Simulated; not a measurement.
# F6FePb, PBE: a self-consistent calculation at fixed positions

Program: an electronic-structure code (development build), plane waves with its own PAW datasets. The cell is a known structure type with other elements put in, then strained and with its atoms displaced. It was generated, and needn't be a real material.

## Input

Lengths are in Å, energies in eV and positions fractional. Keys for the starting density, mixing and convergence are left out.

```yaml
crystal:
  lattice:
    - [5.01084, -0.001431, -0.019155]
    - [-2.436444, 4.412084, 0.000981]
    - [0.048913, -2.639723, 4.730066]
  atoms:
    - { symbol: F, position: [0.216325, 0.850162, 0.693041] }
    - { symbol: F, position: [0.69342, 0.099148, 0.198448] }
    - { symbol: F, position: [0.606033, 0.499822, 0.74427] }
    - { symbol: F, position: [0.391288, 0.570719, 0.28555] }
    - { symbol: F, position: [0.877924, 0.066207, 0.656812] }
    - { symbol: F, position: [0.160501, 0.879637, 0.302684] }
    - { symbol: Fe, position: [0.987908, 0.014076, 0.988396] }
    - { symbol: Pb, position: [0.518123, 0.975997, 0.508373] }
kpoints:
  mp_grid: { grid: [4, 5, 4], shift: [0.0, 0.0, 0.0] }
magnetization:
  spin_polarized: false
scf:
  occupations: { method: fermi_dirac }
  lower_state_search: "off"
hamiltonian:
  pseudopotentials: { kind: paw }
  xc: pbe
basis:
  ecutwfc: 420
```

## Result

- Free energy: -21225.4514 eV per cell, -2653.1814 eV per atom (its zero depends on the PAW datasets)
- Energy extrapolated to zero smearing: -21225.3863 eV per cell
- Valence electrons: 72
- k-points at the start of the run: 42
- Spin: not polarised

Electrons near each atom are the smooth valence density's integral over a sphere (radii in Å: F 0.96, Fe 1.40, Pb 1.40). The spheres may overlap, only waves up to 11 Å⁻¹ are summed, and the values aren't ionic charges.

| Atom | Electrons |
|---|---|
| F 1 | 6.87 |
| F 2 | 6.74 |
| F 3 | 6.68 |
| F 4 | 7.06 |
| F 5 | 6.91 |
| F 6 | 6.82 |
| Fe 7 | 15.33 |
| Pb 8 | 14.59 |

Long-wave Fourier components of the smooth valence density, as its integral over the cell times exp(-iG·r), in electrons:

| h k l | d, Å | Re | Im |
|---|---|---|---|
| 0 0 1 | 4.725 | -4.15 | 0.85 |
| 1 0 0 | 4.239 | 0.66 | 0.80 |
| 1 -1 0 | 4.159 | 3.02 | 4.76 |
| 0 1 -1 | 4.133 | 0.15 | -5.75 |
| 0 1 0 | 3.848 | 28.3 | 5.94 |
| 1 -1 1 | 3.666 | 24.7 | 6.82 |
| 1 0 -1 | 3.655 | 22.5 | -0.11 |
| 1 0 1 | 2.817 | 10.5 | 7.03 |
| 1 -1 -1 | 2.765 | 10.5 | -5.41 |
| 0 1 -2 | 2.681 | 19.8 | 2.68 |
| 1 1 -1 | 2.549 | 2.01 | -0.32 |
| 1 -2 1 | 2.517 | 1.64 | -0.62 |
| 2 -1 0 | 2.505 | 3.77 | 0.63 |
| 0 1 1 | 2.454 | 2.39 | -4.63 |

This state isn't known to be the ground state.
